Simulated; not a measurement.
# W3Al6, PBE: a self-consistent calculation at fixed positions

Program: an electronic-structure code (development build), plane waves with its own PAW datasets. The cell is strained, with displaced atoms. It was generated, and needn't be a real material.

## Input

Lengths are in Å, energies in eV and positions fractional. Keys for the starting density, mixing and convergence are left out.

```yaml
crystal:
  lattice:
    - [4.802838, 0.000309, -0.00372]
    - [-2.401151, 4.166122, 0.007079]
    - [-0.005182, 0.008394, 6.685799]
  atoms:
    - { symbol: W, position: [0.52284, 0.521555, 0.195142] }
    - { symbol: W, position: [0.009288, 0.446214, 0.817739] }
    - { symbol: W, position: [0.551656, 0.038245, 0.511207] }
    - { symbol: Al, position: [0.901433, 0.181261, 0.177933] }
    - { symbol: Al, position: [0.645664, 0.794406, 0.805938] }
    - { symbol: Al, position: [0.88798, 0.728231, 0.503206] }
    - { symbol: Al, position: [0.202102, 0.874869, 0.152231] }
    - { symbol: Al, position: [0.2993, 0.137911, 0.865977] }
    - { symbol: Al, position: [0.140946, 0.296992, 0.503771] }
kpoints:
  mp_grid: { grid: [4, 4, 3], shift: [0.5, 0.0, 0.0] }
magnetization:
  spin_polarized: false
scf:
  occupations: { method: fermi_dirac }
  lower_state_search: "off"
hamiltonian:
  pseudopotentials: { kind: paw }
  xc: pbe
basis:
  ecutwfc: 420
```

## Result

- Free energy: -34376.8806 eV per cell, -3819.6534 eV per atom (its zero depends on the PAW datasets)
- Energy extrapolated to zero smearing: -34376.7835 eV per cell
- Valence electrons: 60
- k-points at the start of the run: 24
- Spin: not polarised

Electrons near each atom are the smooth valence density's integral over a sphere (radii in Å: W 1.40, Al 1.40). The spheres may overlap, only waves up to 11 Å⁻¹ are summed, and the values aren't ionic charges.

| Atom | Electrons |
|---|---|
| W 1 | 12.49 |
| W 2 | 12.60 |
| W 3 | 12.57 |
| Al 4 | 2.63 |
| Al 5 | 2.60 |
| Al 6 | 2.69 |
| Al 7 | 2.58 |
| Al 8 | 2.65 |
| Al 9 | 2.91 |

Long-wave Fourier components of the smooth valence density, as its integral over the cell times exp(-iG·r), in electrons:

| h k l | d, Å | Re | Im |
|---|---|---|---|
| 0 0 1 | 6.686 | -2.97 | 0.51 |
| 0 1 0 | 4.166 | -7.36 | -4.33 |
| 1 0 0 | 4.161 | -7.08 | 3.08 |
| 1 -1 0 | 4.161 | -6.94 | 4.70 |
| 0 1 1 | 3.540 | -9.93 | 2.07 |
| 1 -1 -1 | 3.537 | 10.6 | 14.9 |
| 1 0 -1 | 3.533 | 6.51 | -17.0 |
| 1 0 1 | 3.533 | 8.81 | 10.6 |
| 0 1 -1 | 3.532 | -16.6 | 0.06 |
| 1 -1 1 | 3.529 | 4.24 | -14.5 |
| 0 0 2 | 3.343 | -3.53 | -0.35 |
| 0 1 2 | 2.611 | 16.1 | -2.20 |
| 1 -1 -2 | 2.609 | -5.15 | 5.60 |
| 1 0 -2 | 2.606 | -5.88 | -7.47 |

This state isn't known to be the ground state.
